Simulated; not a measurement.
# Li2Y2F8, r2SCAN: a self-consistent calculation at fixed positions

Program: an electronic-structure code (development build), plane waves with its own PAW datasets. The cell is strained, with displaced atoms. It was generated, and needn't be a real material.

## Input

Lengths are in Å, energies in eV and positions fractional. Keys for the starting density, mixing and convergence are left out.

```yaml
crystal:
  lattice:
    - [-0.000959, 4.903112, -0.0046]
    - [4.898584, -0.000959, -0.00117]
    - [2.450052, 2.455948, -5.214231]
  atoms:
    - { symbol: Li, position: [0.392251, 0.138651, 0.749755] }
    - { symbol: Li, position: [0.61661, 0.884741, 0.267014] }
    - { symbol: "Y", position: [0.87263, 0.609102, 0.762415] }
    - { symbol: "Y", position: [0.112836, 0.382736, 0.260023] }
    - { symbol: F, position: [0.116027, 0.766385, 0.917387] }
    - { symbol: F, position: [0.25412, 0.938607, 0.447932] }
    - { symbol: F, position: [0.462021, 0.327291, 0.921855] }
    - { symbol: F, position: [0.814951, 0.630288, 0.427924] }
    - { symbol: F, position: [0.87529, 0.237793, 0.090151] }
    - { symbol: F, position: [0.735926, 0.047508, 0.578745] }
    - { symbol: F, position: [0.538499, 0.675615, 0.088132] }
    - { symbol: F, position: [0.177966, 0.384594, 0.58968] }
kpoints:
  mp_grid: { grid: [4, 4, 4], shift: [0.5, 0.0, 0.0] }
magnetization:
  spin_polarized: false
scf:
  occupations: { method: fermi_dirac }
  lower_state_search: "off"
hamiltonian:
  pseudopotentials: { kind: paw }
  xc: r2scan
basis:
  ecutwfc: 500
```

## Result

- Free energy: -14631.9294 eV per cell, -1219.3275 eV per atom (its zero depends on the PAW datasets)
- Energy extrapolated to zero smearing: -14631.9294 eV per cell
- Valence electrons: 84
- k-points at the start of the run: 32
- Spin: not polarised

Electrons near each atom are the smooth valence density's integral over a sphere (radii in Å: Li 1.40, Y 1.40, F 0.96). The spheres may overlap, only waves up to 11 Å⁻¹ are summed, and the values aren't ionic charges.

| Atom | Electrons |
|---|---|
| Li 1 | 4.44 |
| Li 2 | 4.48 |
| Y 3 | 9.39 |
| Y 4 | 9.19 |
| F 5 | 6.83 |
| F 6 | 6.83 |
| F 7 | 6.84 |
| F 8 | 6.84 |
| F 9 | 6.84 |
| F 10 | 6.83 |
| F 11 | 6.82 |
| F 12 | 6.84 |

Long-wave Fourier components of the smooth valence density, as the integral over the cell of the density times exp(-iG·r), in electrons:

| h k l | d, Å | Re | Im |
|---|---|---|---|
| 0 0 1 | 5.211 | -0.98 | 1.06 |
| 1 0 1 | 4.440 | -7.08 | 0.58 |
| 0 1 1 | 4.434 | -8.72 | -0.65 |
| 1 0 0 | 4.434 | 8.75 | 0.95 |
| 0 1 0 | 4.433 | -9.81 | 0.52 |
| 1 -1 0 | 3.466 | -1.75 | 0.03 |
| 1 1 1 | 3.465 | 0.43 | -0.42 |
| 1 1 2 | 2.888 | 11.0 | -1.43 |
| 1 -1 1 | 2.887 | 14.4 | -0.91 |
| 1 -1 -1 | 2.885 | -12.1 | -1.05 |
| 1 1 0 | 2.883 | -10.1 | 0.21 |
| 1 0 2 | 2.837 | 3.83 | -0.15 |
| 0 1 2 | 2.834 | -4.75 | 0.88 |
| 0 1 -1 | 2.833 | -6.66 | -0.78 |

This state isn't known to be the ground state.
